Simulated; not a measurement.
# O14As4Mg4, r2SCAN: a self-consistent calculation at fixed positions

Program: an electronic-structure code (development build), plane waves with its own PAW datasets. The cell is disordered. It was generated, and needn't be a real material.

## Input

Lengths are in Å, energies in eV and positions fractional. Keys for the starting density, mixing and convergence are left out.

```yaml
crystal:
  lattice:
    - [6.284122, 0.822813, 0.096934]
    - [-0.191574, 6.675427, 0.249055]
    - [0.255188, 0.143919, 6.17494]
  atoms:
    - { symbol: O, position: [0.997413, 0.991232, 0.278331] }
    - { symbol: O, position: [0.313601, 0.936223, 0.847446] }
    - { symbol: O, position: [0.929427, 0.661615, 0.608118] }
    - { symbol: O, position: [0.600059, 0.207018, 0.974602] }
    - { symbol: O, position: [0.944002, 0.061639, 0.920019] }
    - { symbol: O, position: [0.791323, 0.803825, 0.373752] }
    - { symbol: O, position: [0.219013, 0.782479, 0.237682] }
    - { symbol: O, position: [0.604328, 0.607104, 0.333136] }
    - { symbol: As, position: [0.367068, 0.606092, 0.953153] }
    - { symbol: As, position: [0.533287, 0.903297, 0.140111] }
    - { symbol: As, position: [0.692637, 0.196943, 0.324524] }
    - { symbol: As, position: [0.688497, 0.441736, 0.713693] }
    - { symbol: O, position: [0.34773, 0.726397, 0.602698] }
    - { symbol: O, position: [0.06687, 0.878224, 0.69773] }
    - { symbol: O, position: [0.995897, 0.334605, 0.534378] }
    - { symbol: O, position: [0.099689, 0.555406, 0.371305] }
    - { symbol: O, position: [0.168103, 0.439207, 0.732433] }
    - { symbol: O, position: [0.677691, 0.462203, 0.079436] }
    - { symbol: Mg, position: [0.29503, 0.08598, 0.482166] }
    - { symbol: Mg, position: [0.677251, 0.954532, 0.707897] }
    - { symbol: Mg, position: [0.931717, 0.708974, 0.022953] }
    - { symbol: Mg, position: [0.120982, 0.297493, 0.099244] }
kpoints:
  mp_grid: { grid: [3, 3, 3], shift: [0.0, 0.0, 0.0] }
magnetization:
  spin_polarized: false
scf:
  occupations: { method: fermi_dirac }
  lower_state_search: "off"
hamiltonian:
  pseudopotentials: { kind: paw }
  xc: r2scan
basis:
  ecutwfc: 500
```

## Result

- Free energy: -35078.3154 eV per cell, -1594.4689 eV per atom (its zero depends on the PAW datasets)
- Energy extrapolated to zero smearing: -35078.1374 eV per cell
- Valence electrons: 184
- k-points at the start of the run: 14
- Spin: not polarised

Electrons near each atom are the smooth valence density's integral over a sphere (radii in Å: O 0.95, As 1.40, Mg 1.40). The spheres may overlap, only waves up to 11 Å⁻¹ are summed, and the values aren't ionic charges.

| Atom | Electrons |
|---|---|
| O 1 | 5.41 |
| O 2 | 5.47 |
| O 3 | 5.37 |
| O 4 | 5.52 |
| O 5 | 5.41 |
| O 6 | 5.39 |
| O 7 | 5.43 |
| O 8 | 5.36 |
| As 9 | 13.87 |
| As 10 | 13.99 |
| As 11 | 13.80 |
| As 12 | 13.65 |
| O 13 | 5.35 |
| O 14 | 5.34 |
| O 15 | 5.41 |
| O 16 | 5.32 |
| O 17 | 5.38 |
| O 18 | 5.49 |
| Mg 19 | 8.76 |
| Mg 20 | 8.82 |
| Mg 21 | 8.81 |
| Mg 22 | 8.70 |

Long-wave Fourier components of the smooth valence density, as the integral over the cell of the density times exp(-iG·r), in electrons:

| h k l | d, Å | Re | Im |
|---|---|---|---|
| 0 1 0 | 6.638 | 1.34 | 13.7 |
| 1 0 0 | 6.296 | -4.03 | 10.7 |
| 0 0 1 | 6.162 | 7.81 | -3.65 |
| 1 1 0 | 4.812 | 8.46 | -2.12 |
| 0 1 1 | 4.642 | -5.58 | -6.03 |
| 1 0 1 | 4.527 | -6.12 | -2.28 |
| 0 1 -1 | 4.400 | -0.08 | 17.8 |
| 1 -1 0 | 4.359 | -16.4 | 2.62 |
| 1 0 -1 | 4.291 | -15.4 | -6.71 |
| 1 1 1 | 3.948 | 10.3 | 9.85 |
| 1 1 -1 | 3.654 | 6.50 | -3.38 |
| 1 -1 1 | 3.562 | 9.45 | 15.9 |
| 1 -1 -1 | 3.555 | -3.27 | 8.06 |
| 0 2 0 | 3.319 | 5.97 | 1.95 |

This state isn't known to be the ground state.
